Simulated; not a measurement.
# V2Rb2Br5, r2SCAN: a self-consistent calculation at fixed positions

Program: an electronic-structure code (development build), plane waves with its own PAW datasets. The cell is a crystal's, with a point defect. It was generated, and needn't be a real material.

## Input

Lengths are in Å, energies in eV and positions fractional. Keys for the starting density, mixing and convergence are left out.

```yaml
crystal:
  lattice:
    - [7.256401, 0.135615, 0.016916]
    - [-3.510754, 6.313062, 0.150555]
    - [0.01434, 0.155654, 6.053023]
  atoms:
    - { symbol: V, position: [0.999862, 0.980944, 0.005456] }
    - { symbol: V, position: [0.99274, 0.004396, 0.493097] }
    - { symbol: Rb, position: [0.338506, 0.673762, 0.741741] }
    - { symbol: Rb, position: [0.667411, 0.333092, 0.24408] }
    - { symbol: Br, position: [0.170033, 0.332127, 0.262183] }
    - { symbol: Br, position: [0.83927, 0.172454, 0.751188] }
    - { symbol: Br, position: [0.679444, 0.855041, 0.238702] }
    - { symbol: Br, position: [0.844442, 0.660732, 0.750899] }
    - { symbol: Br, position: [0.160993, 0.84081, 0.26154] }
kpoints:
  mp_grid: { grid: [3, 3, 3], shift: [0.5, 0.5, 0.5] }
magnetization:
  spin_polarized: false
scf:
  occupations: { method: cold, width: 0.0287 }
  lower_state_search: "off"
hamiltonian:
  pseudopotentials: { kind: paw }
  xc: r2scan
total_charge: -1
basis:
  ecutwfc: 500
```

## Result

- Free energy: -26355.8125 eV per cell, -2928.4236 eV per atom (its zero depends on the PAW datasets)
- Energy extrapolated to zero smearing: -26355.8115 eV per cell
- Valence electrons: 80
- k-points at the start of the run: 14
- Spin: not polarised

Electrons near each atom are the smooth valence density's integral over a sphere (radii in Å: V 1.40, Rb 1.40, Br 1.40). The spheres may overlap, only waves up to 11 Å⁻¹ are summed, and the values aren't ionic charges.

| Atom | Electrons |
|---|---|
| V 1 | 12.13 |
| V 2 | 12.15 |
| Rb 3 | 7.45 |
| Rb 4 | 7.46 |
| Br 5 | 6.22 |
| Br 6 | 6.22 |
| Br 7 | 6.27 |
| Br 8 | 6.21 |
| Br 9 | 6.28 |

Long-wave Fourier components of the smooth valence density, as its integral over the cell times exp(-iG·r), in electrons:

| h k l | d, Å | Re | Im |
|---|---|---|---|
| 1 0 0 | 6.406 | 25.5 | 5.54 |
| 0 1 0 | 6.371 | 19.7 | 5.33 |
| 1 -1 0 | 6.205 | 18.3 | 3.92 |
| 0 0 1 | 6.047 | -0.48 | -6.37 |
| 0 1 1 | 4.501 | -6.46 | -2.57 |
| 1 0 1 | 4.461 | -1.80 | 2.45 |
| 1 -1 -1 | 4.379 | 6.03 | 1.65 |
| 1 0 -1 | 4.337 | 0.95 | -0.43 |
| 1 -1 1 | 4.285 | -5.73 | -5.77 |
| 0 1 -1 | 4.280 | 6.53 | 5.11 |
| 1 1 0 | 3.726 | 25.4 | 1.52 |
| 2 -1 0 | 3.626 | 24.8 | -1.36 |
| 1 -2 0 | 3.608 | 17.1 | -0.27 |
| 1 1 1 | 3.239 | 1.03 | 3.44 |

This state isn't known to be the ground state.
